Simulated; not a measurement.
# I4Pt4Cu4Hg4, r2SCAN: a self-consistent calculation at fixed positions

Program: an electronic-structure code (development build), plane waves with its own PAW datasets. The cell is a known structure type with other elements put in, then strained and with its atoms displaced. It was generated, and needn't be a real material.

## Input

Lengths are in Å, energies in eV and positions fractional. Keys for the starting density, mixing and convergence are left out.

```yaml
crystal:
  lattice:
    - [7.347095, 0.088432, 0.197347]
    - [0.102713, 8.059114, 0.09531]
    - [0.192017, 0.079842, 6.89225]
  atoms:
    - { symbol: I, position: [0.911634, 0.626606, 0.396909] }
    - { symbol: I, position: [0.093022, 0.370479, 0.899433] }
    - { symbol: I, position: [0.591595, 0.127008, 0.902989] }
    - { symbol: I, position: [0.40125, 0.869425, 0.402206] }
    - { symbol: Pt, position: [0.114269, 0.847359, 0.877664] }
    - { symbol: Pt, position: [0.886674, 0.154499, 0.38812] }
    - { symbol: Pt, position: [0.389027, 0.34397, 0.382436] }
    - { symbol: Pt, position: [0.606044, 0.653055, 0.88717] }
    - { symbol: Cu, position: [0.081979, 0.369995, 0.299895] }
    - { symbol: Cu, position: [0.911686, 0.63592, 0.794495] }
    - { symbol: Cu, position: [0.415014, 0.862524, 0.790538] }
    - { symbol: Cu, position: [0.582077, 0.135723, 0.291677] }
    - { symbol: Hg, position: [0.02341, 0.960929, 0.184072] }
    - { symbol: Hg, position: [0.967541, 0.046888, 0.682171] }
    - { symbol: Hg, position: [0.472898, 0.457016, 0.681379] }
    - { symbol: Hg, position: [0.522568, 0.538649, 0.183878] }
kpoints:
  mp_grid: { grid: [3, 3, 3], shift: [0.0, 0.5, 0.0] }
magnetization:
  spin_polarized: false
scf:
  occupations: { method: fermi_dirac, width: 0.0428 }
  lower_state_search: "off"
hamiltonian:
  pseudopotentials: { kind: paw }
  xc: r2scan
basis:
  ecutwfc: 500
```

## Result

- Free energy: -162085.9865 eV per cell, -10130.3742 eV per atom (its zero depends on the PAW datasets)
- Energy extrapolated to zero smearing: -162085.9864 eV per cell
- Valence electrons: 296
- k-points at the start of the run: 14
- Spin: not polarised

Electrons near each atom are the smooth valence density's integral over a sphere (radii in Å: I 1.40, Pt 1.40, Cu 1.40, Hg 1.40). The spheres may overlap, only waves up to 11 Å⁻¹ are summed, and the values aren't ionic charges.

| Atom | Electrons |
|---|---|
| I 1 | 15.12 |
| I 2 | 15.10 |
| I 3 | 15.10 |
| I 4 | 15.10 |
| Pt 5 | 17.36 |
| Pt 6 | 17.47 |
| Pt 7 | 17.46 |
| Pt 8 | 17.43 |
| Cu 9 | 18.78 |
| Cu 10 | 18.70 |
| Cu 11 | 18.86 |
| Cu 12 | 18.80 |
| Hg 13 | 18.95 |
| Hg 14 | 19.01 |
| Hg 15 | 18.85 |
| Hg 16 | 19.11 |

Long-wave Fourier components of the smooth valence density, as its integral over the cell times exp(-iG·r), in electrons:

| h k l | d, Å | Re | Im |
|---|---|---|---|
| 0 1 0 | 8.056 | -0.69 | -1.02 |
| 1 0 0 | 7.337 | -0.52 | -0.58 |
| 0 0 1 | 6.883 | -1.36 | 0.18 |
| 1 1 0 | 5.490 | 20.7 | 0.53 |
| 1 -1 0 | 5.361 | 17.7 | 1.23 |
| 0 1 1 | 5.292 | -43.0 | 26.7 |
| 0 1 -1 | 5.176 | 43.1 | 24.5 |
| 1 0 1 | 5.162 | -1.77 | 0.85 |
| 1 0 -1 | 4.889 | -1.63 | 0.78 |
| 1 1 1 | 4.414 | 15.6 | -8.56 |
| 1 -1 1 | 4.281 | 13.7 | -9.27 |
| 1 -1 -1 | 4.180 | -11.1 | -10.0 |
| 1 1 -1 | 4.180 | -16.5 | -9.71 |
| 0 2 0 | 4.028 | 23.3 | -0.59 |

This state isn't known to be the ground state.
